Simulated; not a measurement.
# Pd4Dy2, PBE +U: a self-consistent calculation at fixed positions

Program: an electronic-structure code (development build), plane waves with its own PAW datasets. The cell matches entry 1542024 of the Crystallography Open Database, at 0.993 times its volume per atom.

## Input

Lengths are in Å, energies in eV and positions fractional. Keys for the starting density, mixing and convergence are left out.

```yaml
crystal:
  lattice:
    - [-2.01596924, 2.01596924, 4.90974796]
    - [4.03193849, -4.03193849, 9.81949591]
    - [2.01596924, 2.01596924, -4.90974796]
  atoms:
    - { symbol: Pd, position: [0.75, 0.125, 0.5], spin: 1.0 }
    - { symbol: Pd, position: [0.75, 0.625, 0.5], spin: 1.0 }
    - { symbol: Pd, position: [0.25, 0.375, 0.5], spin: 1.0 }
    - { symbol: Pd, position: [0.25, 0.875, 0.5], spin: 1.0 }
    - { symbol: Dy, position: [0.0, 0.0, 0.0], spin: 5.0 }
    - { symbol: Dy, position: [0.0, 0.5, 0.0], spin: 5.0 }
kpoints:
  mp_grid: { grid: [5, 3, 6], shift: [0.5, 0.0, 0.5] }
magnetization:
  spin_polarized: true
scf:
  occupations: { method: methfessel_paxton, width: 0.0548 }
hamiltonian:
  pseudopotentials: { kind: paw }
  xc: pbe
  hubbard:
    projectors: all-electron-ortho-atomic
    sites: [{ species: Dy, l: f, u_eff: 2.76 }]
basis:
  ecutwfc: 420
```

## Result

- Free energy: -49103.3769 eV per cell, -8183.8962 eV per atom (its zero depends on the PAW datasets)
- Energy extrapolated to zero smearing: -49103.3756 eV per cell
- Valence electrons: 112
- k-points at the start of the run: 45
- Spin: collinear
- Total spin moment of the cell: about 9.4 μB

Electrons near each atom are the smooth valence density's integral over a sphere (radii in Å: Pd 1.40, Dy 1.40). The spheres may overlap, only waves up to 11 Å⁻¹ are summed, and the values aren't ionic charges. The spin moments are the program's own, from other spheres that don't overlap.

| Atom | Electrons | Spin moment, μB |
|---|---|---|
| Pd 1 | 17.14 | -0.01 |
| Pd 2 | 17.14 | -0.01 |
| Pd 3 | 17.14 | -0.01 |
| Pd 4 | 17.14 | -0.01 |
| Dy 5 | 17.63 | 4.65 |
| Dy 6 | 17.63 | 4.65 |

Long-wave Fourier components of the smooth valence density, as its integral over the cell times exp(-iG·r), in electrons:

| h k l | d, Å | Re | Im |
|---|---|---|---|
| 1 2 -1 | 4.910 | -28.6 | 0.00 |
| 1 0 -1 | 3.730 | 28.6 | 0.00 |
| 0 2 0 | 3.730 | 28.6 | 0.00 |
| 0 2 -1 | 3.730 | 28.6 | 0.00 |
| 1 0 0 | 3.730 | 28.6 | 0.00 |
| 0 0 1 | 2.851 | -20.1 | 0.00 |
| 1 -2 0 | 2.851 | -20.1 | 0.00 |
| 2 2 -2 | 2.541 | 22.1 | 0.00 |
| 1 4 -1 | 2.541 | 22.1 | 0.00 |
| 1 4 -2 | 2.541 | 22.1 | 0.00 |
| 2 2 -1 | 2.541 | 22.1 | 0.00 |
| 1 2 -2 | 2.466 | 60.4 | 0.00 |
| 2 0 -1 | 2.466 | 60.4 | 0.00 |
| 0 4 -1 | 2.466 | 60.4 | 0.00 |

This state isn't known to be the ground state. An open f shell has many self-consistent states, and a run often ends in a higher one.
